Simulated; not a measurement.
# H4PtNa2, RPBE: a self-consistent calculation at fixed positions

Program: an electronic-structure code (development build), plane waves with its own PAW datasets. The cell is a slab in vacuum. It was generated, and needn't be a real material.

## Input

Lengths are in Å, energies in eV and positions fractional. Keys for the starting density, mixing and convergence are left out.

```yaml
crystal:
  lattice:
    - [5.093715, 0.0, 0.0]
    - [-2.310931, -4.53163, 0.0]
    - [0.0, 0.0, 14.564187]
  atoms:
    - { symbol: H, position: [0.26058, 0.172923, 0.032481] }
    - { symbol: H, position: [0.814969, 0.79045, 0.030923] }
    - { symbol: H, position: [0.021241, 0.528087, 0.196872] }
    - { symbol: H, position: [0.499969, 0.982913, 0.184962] }
    - { symbol: Pt, position: [0.320227, 0.645235, 0.256433] }
    - { symbol: Na, position: [0.989427, 0.031893, 0.197616] }
    - { symbol: Na, position: [0.29672, 0.715058, 0.044288] }
kpoints:
  mp_grid: { grid: [4, 4, 1], shift: [0.5, 0.5, 0.0] }
magnetization:
  spin_polarized: false
scf:
  occupations: { method: fermi_dirac }
  lower_state_search: "off"
hamiltonian:
  pseudopotentials: { kind: paw }
  xc: rpbe
basis:
  ecutwfc: 420
```

## Result

- Free energy: -15575.3789 eV per cell, -2225.0541 eV per atom (its zero depends on the PAW datasets)
- Energy extrapolated to zero smearing: -15575.3360 eV per cell
- Valence electrons: 40
- k-points at the start of the run: 8
- Spin: not polarised

Electrons near each atom are the smooth valence density's integral over a sphere (radii in Å: H 0.66, Pt 1.40, Na 1.40). The spheres may overlap, only waves up to 11 Å⁻¹ are summed, and the values aren't ionic charges.

| Atom | Electrons |
|---|---|
| H 1 | 0.52 |
| H 2 | 0.52 |
| H 3 | 0.68 |
| H 4 | 0.58 |
| Pt 5 | 16.91 |
| Na 6 | 8.22 |
| Na 7 | 8.17 |

Long-wave Fourier components of the smooth valence density, as its integral over the cell times exp(-iG·r), in electrons:

| h k l | d, Å | Re | Im |
|---|---|---|---|
| 0 0 1 | 14.564 | 13.3 | -30.5 |
| 0 0 2 | 7.282 | -15.4 | -10.3 |
| 0 0 3 | 4.855 | 0.37 | 12.8 |
| 1 0 0 | 4.538 | -0.43 | -19.9 |
| 0 1 0 | 4.532 | -2.26 | 17.4 |
| 1 -1 0 | 4.341 | -5.66 | 17.4 |
| 1 0 1 | 4.332 | -13.6 | -6.85 |
| 1 0 -1 | 4.332 | 15.1 | -5.69 |
| 0 1 1 | 4.327 | 13.7 | 8.18 |
| 0 1 -1 | 4.327 | -10.0 | 4.30 |
| 1 -1 1 | 4.160 | 12.5 | 5.68 |
| 1 -1 -1 | 4.160 | -17.3 | 0.51 |
| 1 0 2 | 3.851 | -4.34 | 2.09 |
| 1 0 -2 | 3.851 | 0.83 | 9.33 |

This state isn't known to be the ground state.
